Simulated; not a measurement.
# Cr2F4H2, r2SCAN +U: a self-consistent calculation at fixed positions

Program: an electronic-structure code (development build), plane waves with its own PAW datasets. The cell is a known structure type with other elements put in, at an estimated volume. It was generated, and needn't be a real material.

## Input

Lengths are in Å, energies in eV and positions fractional. Keys for the starting density, mixing and convergence are left out.

```yaml
crystal:
  lattice:
    - [5.17882431, 0.0, 0.0]
    - [0.0, 4.57693803, 0.0]
    - [0.0, 0.0, 3.14917389]
  atoms:
    - { symbol: Cr, position: [0.0, 0.256, 0.0] }
    - { symbol: Cr, position: [0.5, 0.744, 0.5] }
    - { symbol: F, position: [0.364, 0.469, 0.0] }
    - { symbol: F, position: [0.864, 0.531, 0.5] }
    - { symbol: F, position: [0.667, 0.003, 0.0] }
    - { symbol: F, position: [0.167, 0.997, 0.5] }
    - { symbol: H, position: [0.5275, 0.211, 0.0] }
    - { symbol: H, position: [0.0275, 0.789, 0.5] }
kpoints:
  mp_grid: { grid: [4, 4, 6], shift: [0.0, 0.0, 0.0] }
magnetization:
  spin_polarized: true
scf:
  occupations: { method: fermi_dirac }
hamiltonian:
  pseudopotentials: { kind: paw }
  xc: r2scan
  hubbard:
    projectors: all-electron-ortho-atomic
    sites: [{ species: Cr, l: d, u_eff: 1.38 }]
basis:
  ecutwfc: 500
```

## Result

- Free energy: -10032.6596 eV per cell, -1254.0824 eV per atom (its zero depends on the PAW datasets)
- Energy extrapolated to zero smearing: -10032.6221 eV per cell
- Valence electrons: 58
- k-points at the start of the run: 36
- Spin: collinear
- Total spin moment of the cell: about 9.6 μB

Electrons near each atom are the smooth valence density's integral over a sphere (radii in Å: Cr 1.40, F 0.96, H 0.66). The spheres may overlap, only waves up to 11 Å⁻¹ are summed, and the values aren't ionic charges. The spin moments are the program's own, from other spheres that don't overlap.

| Atom | Electrons | Spin moment, μB |
|---|---|---|
| Cr 1 | 13.42 | 3.62 |
| Cr 2 | 13.42 | 3.62 |
| F 3 | 6.77 | 0.06 |
| F 4 | 6.77 | 0.06 |
| F 5 | 6.81 | 0.05 |
| F 6 | 6.81 | 0.05 |
| H 7 | 0.62 | 0.01 |
| H 8 | 0.62 | 0.01 |

Long-wave Fourier components of the smooth valence density, as its integral over the cell times exp(-iG·r), in electrons:

| h k l | d, Å | Re | Im |
|---|---|---|---|
| 0 1 0 | 4.577 | -0.40 | 0.00 |
| 1 1 0 | 3.429 | -1.31 | -17.9 |
| 1 -1 0 | 3.429 | 1.31 | 17.9 |
| 1 0 1 | 2.691 | 5.17 | 1.24 |
| 1 0 -1 | 2.691 | 5.17 | 1.24 |
| 0 1 1 | 2.594 | 0.00 | -20.3 |
| 0 1 -1 | 2.594 | 0.00 | -20.3 |
| 2 0 0 | 2.589 | 11.7 | 1.05 |
| 1 1 1 | 2.320 | 0.60 | 14.8 |
| 1 1 -1 | 2.320 | 0.60 | 14.8 |
| 1 -1 1 | 2.320 | 0.60 | 14.8 |
| 1 -1 -1 | 2.320 | 0.60 | 14.8 |
| 0 2 0 | 2.288 | 1.30 | 0.00 |
| 2 1 0 | 2.254 | -3.71 | -16.6 |

This state isn't known to be the ground state.
